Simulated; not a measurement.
# F4Ge, PBE: a self-consistent calculation at fixed positions

Program: an electronic-structure code (development build), plane waves with its own PAW datasets. The cell is strained, with displaced atoms. It was generated, and needn't be a real material.

## Input

Lengths are in Å, energies in eV and positions fractional. Keys for the starting density, mixing and convergence are left out.

```yaml
crystal:
  lattice:
    - [-2.907017, 2.74015, 2.909984]
    - [2.712398, -2.836131, 2.811344]
    - [2.907781, 2.836895, -3.005964]
  atoms:
    - { symbol: F, position: [0.352542, 0.355303, 0.355003] }
    - { symbol: F, position: [0.647059, 0.001105, 0.984516] }
    - { symbol: F, position: [0.0035, 0.002978, 0.654039] }
    - { symbol: F, position: [0.999646, 0.646561, 0.005877] }
    - { symbol: Ge, position: [0.996961, 0.992049, 0.998728] }
kpoints:
  mp_grid: { grid: [5, 5, 5], shift: [0.5, 0.5, 0.5] }
magnetization:
  spin_polarized: false
scf:
  occupations: { method: fermi_dirac }
  lower_state_search: "off"
hamiltonian:
  pseudopotentials: { kind: paw }
  xc: pbe
basis:
  ecutwfc: 420
```

## Result

- Free energy: -7528.9819 eV per cell, -1505.7964 eV per atom (its zero depends on the PAW datasets)
- Energy extrapolated to zero smearing: -7528.9819 eV per cell
- Valence electrons: 42
- k-points at the start of the run: 63
- Spin: not polarised

Electrons near each atom are the smooth valence density's integral over a sphere (radii in Å: F 0.96, Ge 1.40). The spheres may overlap, only waves up to 11 Å⁻¹ are summed, and the values aren't ionic charges.

| Atom | Electrons |
|---|---|
| F 1 | 6.75 |
| F 2 | 6.73 |
| F 3 | 6.69 |
| F 4 | 6.75 |
| Ge 5 | 15.24 |

Long-wave Fourier components of the smooth valence density, as its integral over the cell times exp(-iG·r), in electrons:

| h k l | d, Å | Re | Im |
|---|---|---|---|
| 1 0 -1 | 4.146 | 16.3 | 0.71 |
| 0 1 -1 | 4.058 | 15.4 | -0.47 |
| 1 -1 0 | 3.957 | 15.4 | -0.25 |
| 0 0 1 | 3.951 | 15.5 | 0.66 |
| 1 0 0 | 3.922 | 15.4 | 0.07 |
| 0 1 0 | 3.871 | 15.2 | 0.40 |
| 1 1 -1 | 2.854 | -3.23 | 0.71 |
| 1 -1 -1 | 2.805 | -2.87 | -0.40 |
| 1 -1 1 | 2.787 | -3.80 | -0.31 |
| 1 1 -2 | 2.398 | 6.38 | 12.8 |
| 1 0 -2 | 2.361 | 6.39 | 12.7 |
| 2 0 -1 | 2.342 | 5.63 | -11.4 |
| 0 1 -2 | 2.339 | 5.27 | 10.9 |
| 2 -1 -1 | 2.336 | 5.81 | -11.9 |

This state isn't known to be the ground state.
